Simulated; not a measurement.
# MnCl2Ca2O2, r2SCAN +U with spin-orbit coupling: a self-consistent calculation at fixed positions

Program: an electronic-structure code (development build), plane waves with its own PAW datasets. The cell is a known structure type with other elements put in, at an estimated volume. It was generated, and needn't be a real material.

## Input

Lengths are in Å, energies in eV and positions fractional. Keys for the starting density, mixing and convergence are left out.

```yaml
crystal:
  lattice:
    - [0.0, 3.84659, 0.0]
    - [3.84659, 0.0, 0.0]
    - [1.923295, 1.923295, -7.474447]
  atoms:
    - { symbol: Mn, position: [0.5, 0.5, 0.0], spin: 4.5, spin_axis: [-0.68083, -0.25108, 0.68806] }
    - { symbol: Cl, position: [0.31738, 0.31738, 0.36524] }
    - { symbol: Cl, position: [0.68262, 0.68262, 0.63476] }
    - { symbol: Ca, position: [0.10434, 0.10434, 0.79132] }
    - { symbol: Ca, position: [0.89566, 0.89566, 0.20868] }
    - { symbol: O, position: [0.5, 0.0, 0.0] }
    - { symbol: O, position: [0.0, 0.5, 0.0] }
kpoints:
  mp_grid: { grid: [5, 5, 3], shift: [0.0, 0.0, 0.5] }
magnetization:
  noncollinear: true
  spin_orbit: true
scf:
  occupations: { method: fermi_dirac }
hamiltonian:
  pseudopotentials: { kind: paw_fr }
  xc: r2scan
  hubbard:
    projectors: all-electron-ortho-atomic
    sites: [{ species: Mn, l: d, u_eff: 2.54 }]
basis:
  ecutwfc: 500
```

## Result

- Free energy: -10860.0715 eV per cell, -1551.4388 eV per atom (its zero depends on the PAW datasets)
- Energy extrapolated to zero smearing: -10860.0548 eV per cell
- Valence electrons: 61
- k-points at the start of the run: 38
- Spin: spinor wavefunctions
- Total spin moment of the cell: about (-3.3, -1.2, 3.3) μB

Electrons near each atom are the smooth valence density's integral over a sphere (radii in Å: Mn 1.40, Cl 1.28, Ca 1.40, O 0.95). The spheres may overlap, only waves up to 11 Å⁻¹ are summed, and the values aren't ionic charges. The spin moments are the program's own, under a smooth weight round each atom that overlaps its neighbours', so an atom can show some of a neighbour's spin and they needn't add up to the total.

| Atom | Electrons | Spin moment (x, y, z), μB |
|---|---|---|
| Mn 1 | 15.19 | -2.81, -1.03, 2.84 |
| Cl 2 | 6.29 | -0.03, -0.01, 0.03 |
| Cl 3 | 6.29 | -0.03, -0.01, 0.03 |
| Ca 4 | 8.48 | 0.00, 0.00, 0.00 |
| Ca 5 | 8.48 | 0.00, 0.00, 0.00 |
| O 6 | 5.83 | -0.36, -0.13, 0.36 |
| O 7 | 5.83 | -0.36, -0.13, 0.36 |

Eigenvalues of the Hubbard occupation matrices (spin and orbital together):

- Mn 1 3d: 0.05 0.05 0.07 0.08 0.17 0.93 0.96 0.99 0.99 0.99

Long-wave Fourier components of the smooth valence density, as its integral over the cell times exp(-iG·r), in electrons:

| h k l | d, Å | Re | Im |
|---|---|---|---|
| 0 0 1 | 7.474 | 21.8 | 0.00 |
| 0 0 2 | 3.737 | 9.37 | 0.00 |
| 0 1 0 | 3.725 | -4.84 | 0.00 |
| 0 1 1 | 3.725 | -4.84 | 0.00 |
| 1 0 0 | 3.725 | -4.84 | 0.00 |
| 1 0 1 | 3.725 | -4.84 | 0.00 |
| 0 1 2 | 3.045 | -7.84 | 0.00 |
| 0 1 -1 | 3.045 | -7.84 | 0.00 |
| 1 0 2 | 3.045 | -7.84 | 0.00 |
| 1 0 -1 | 3.045 | -7.84 | 0.00 |
| 1 1 1 | 2.720 | 17.5 | 0.00 |
| 1 -1 0 | 2.720 | 17.5 | 0.00 |
| 1 1 0 | 2.556 | 0.15 | 0.00 |
| 1 1 2 | 2.556 | 0.15 | 0.00 |

This state isn't known to be the ground state.
